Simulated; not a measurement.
# O6Ca2CuW, PBE: a self-consistent calculation at fixed positions

Program: an electronic-structure code (development build), plane waves with its own PAW datasets. The cell is a known structure type with other elements put in, at an estimated volume. It was generated, and needn't be a real material.

## Input

Lengths are in Å, energies in eV and positions fractional. Keys for the starting density, mixing and convergence are left out.

```yaml
crystal:
  lattice:
    - [0.0, 5.227143, 0.0]
    - [5.227143, 0.0, 0.0]
    - [2.613572, 2.613572, -4.051714]
  atoms:
    - { symbol: O, position: [0.2261, 0.2261, 0.5478] }
    - { symbol: O, position: [0.7739, 0.7739, 0.4522] }
    - { symbol: Ca, position: [0.75, 0.25, 0.5] }
    - { symbol: Ca, position: [0.25, 0.75, 0.5] }
    - { symbol: O, position: [0.2872, 0.207, 0.0] }
    - { symbol: O, position: [0.207, 0.7128, 0.0] }
    - { symbol: O, position: [0.7128, 0.793, 0.0] }
    - { symbol: O, position: [0.793, 0.2872, 0.0] }
    - { symbol: Cu, position: [0.5, 0.5, 0.0] }
    - { symbol: W, position: [0.0, 0.0, 0.0] }
kpoints:
  mp_grid: { grid: [4, 4, 5], shift: [0.5, 0.5, 0.0] }
magnetization:
  spin_polarized: false
scf:
  occupations: { method: fermi_dirac }
  lower_state_search: "off"
hamiltonian:
  pseudopotentials: { kind: paw }
  xc: pbe
basis:
  ecutwfc: 420
```

## Result

- Free energy: -24054.3601 eV per cell, -2405.4360 eV per atom (its zero depends on the PAW datasets)
- Energy extrapolated to zero smearing: -24054.3241 eV per cell
- Valence electrons: 89
- k-points at the start of the run: 40
- Spin: not polarised

Electrons near each atom are the smooth valence density's integral over a sphere (radii in Å: O 0.95, Ca 1.40, Cu 1.40, W 1.40). The spheres may overlap, only waves up to 11 Å⁻¹ are summed, and the values aren't ionic charges.

| Atom | Electrons |
|---|---|
| O 1 | 5.81 |
| O 2 | 5.81 |
| Ca 3 | 8.42 |
| Ca 4 | 8.42 |
| O 5 | 5.84 |
| O 6 | 5.84 |
| O 7 | 5.84 |
| O 8 | 5.84 |
| Cu 9 | 19.57 |
| W 10 | 14.52 |

Long-wave Fourier components of the smooth valence density, as its integral over the cell times exp(-iG·r), in electrons:

| h k l | d, Å | Re | Im |
|---|---|---|---|
| 0 1 0 | 4.393 | -4.67 | 0.00 |
| 1 0 0 | 4.393 | -4.67 | 0.00 |
| 0 1 1 | 4.393 | -4.67 | 0.00 |
| 1 0 1 | 4.393 | -4.67 | 0.00 |
| 0 0 1 | 4.052 | 22.5 | 0.00 |
| 1 -1 0 | 3.696 | 20.1 | 0.00 |
| 1 1 1 | 3.696 | 20.1 | 0.00 |
| 1 -1 1 | 2.731 | 21.4 | 0.00 |
| 1 -1 -1 | 2.731 | 21.4 | 0.00 |
| 1 1 0 | 2.731 | 21.4 | 0.00 |
| 1 1 2 | 2.731 | 21.4 | 0.00 |
| 0 2 1 | 2.614 | 23.5 | 0.00 |
| 2 0 1 | 2.614 | 23.5 | 0.00 |
| 0 1 -1 | 2.400 | -10.5 | 0.00 |

This state isn't known to be the ground state.
